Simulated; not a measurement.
# Ru5W, a composed functional: a self-consistent calculation at fixed positions

Program: an electronic-structure code (development build), plane waves with its own PAW datasets. The cell is a known structure type with other elements put in, at an estimated volume. It was generated, and needn't be a real material.

## Input

Lengths are in Å, energies in eV and positions fractional. Keys for the starting density, mixing and convergence are left out.

```yaml
crystal:
  lattice:
    - [2.515108, 4.35629, 0.0]
    - [-2.515108, 4.35629, 0.0]
    - [0.0, 0.0, 4.199018]
  atoms:
    - { symbol: Ru, position: [0.3333, 0.3334, 0.0] }
    - { symbol: Ru, position: [0.6666, 0.6667, 0.0] }
    - { symbol: W, position: [0.0, 0.0, 0.0] }
    - { symbol: Ru, position: [0.5, 0.5, 0.5] }
    - { symbol: Ru, position: [0.5, 0.0, 0.5] }
    - { symbol: Ru, position: [0.0, 0.5, 0.5] }
kpoints:
  mp_grid: { grid: [4, 4, 4], shift: [0.0, 0.0, 0.5] }
magnetization:
  spin_polarized: false
scf:
  occupations: { method: fermi_dirac }
  lower_state_search: "off"
hamiltonian:
  pseudopotentials: { kind: paw }
  xc: { exchange: { rpbe: 0.24, rpw86: 0.76 }, correlation: lda }
basis:
  ecutwfc: 420
```

## Result

- Free energy: -40334.3313 eV per cell, -6722.3886 eV per atom (its zero depends on the PAW datasets)
- Energy extrapolated to zero smearing: -40334.1784 eV per cell
- Valence electrons: 94
- k-points at the start of the run: 14
- Spin: not polarised

Electrons near each atom are the smooth valence density's integral over a sphere (radii in Å: Ru 1.40, W 1.40). The spheres may overlap, only waves up to 11 Å⁻¹ are summed, and the values aren't ionic charges.

| Atom | Electrons |
|---|---|
| Ru 1 | 15.53 |
| Ru 2 | 15.53 |
| W 3 | 12.03 |
| Ru 4 | 15.60 |
| Ru 5 | 15.60 |
| Ru 6 | 15.60 |

Long-wave Fourier components of the smooth valence density, as its integral over the cell times exp(-iG·r), in electrons:

| h k l | d, Å | Re | Im |
|---|---|---|---|
| 0 1 0 | 4.356 | -14.8 | 0.00 |
| 1 0 0 | 4.356 | -14.8 | 0.00 |
| 1 1 0 | 4.356 | -14.8 | 0.00 |
| 0 0 1 | 4.199 | -2.33 | 0.00 |
| 0 1 1 | 3.023 | 7.30 | 0.00 |
| 0 1 -1 | 3.023 | 7.30 | 0.00 |
| 1 0 1 | 3.023 | 7.30 | 0.00 |
| 1 0 -1 | 3.023 | 7.30 | 0.00 |
| 1 1 1 | 3.023 | 7.31 | 0.00 |
| 1 1 -1 | 3.023 | 7.31 | 0.00 |
| 1 -1 0 | 2.515 | 13.7 | 0.01 |
| 1 2 0 | 2.515 | 13.7 | -0.01 |
| 2 1 0 | 2.515 | 13.7 | 0.01 |
| 0 2 0 | 2.178 | 17.8 | 0.00 |

This state isn't known to be the ground state.
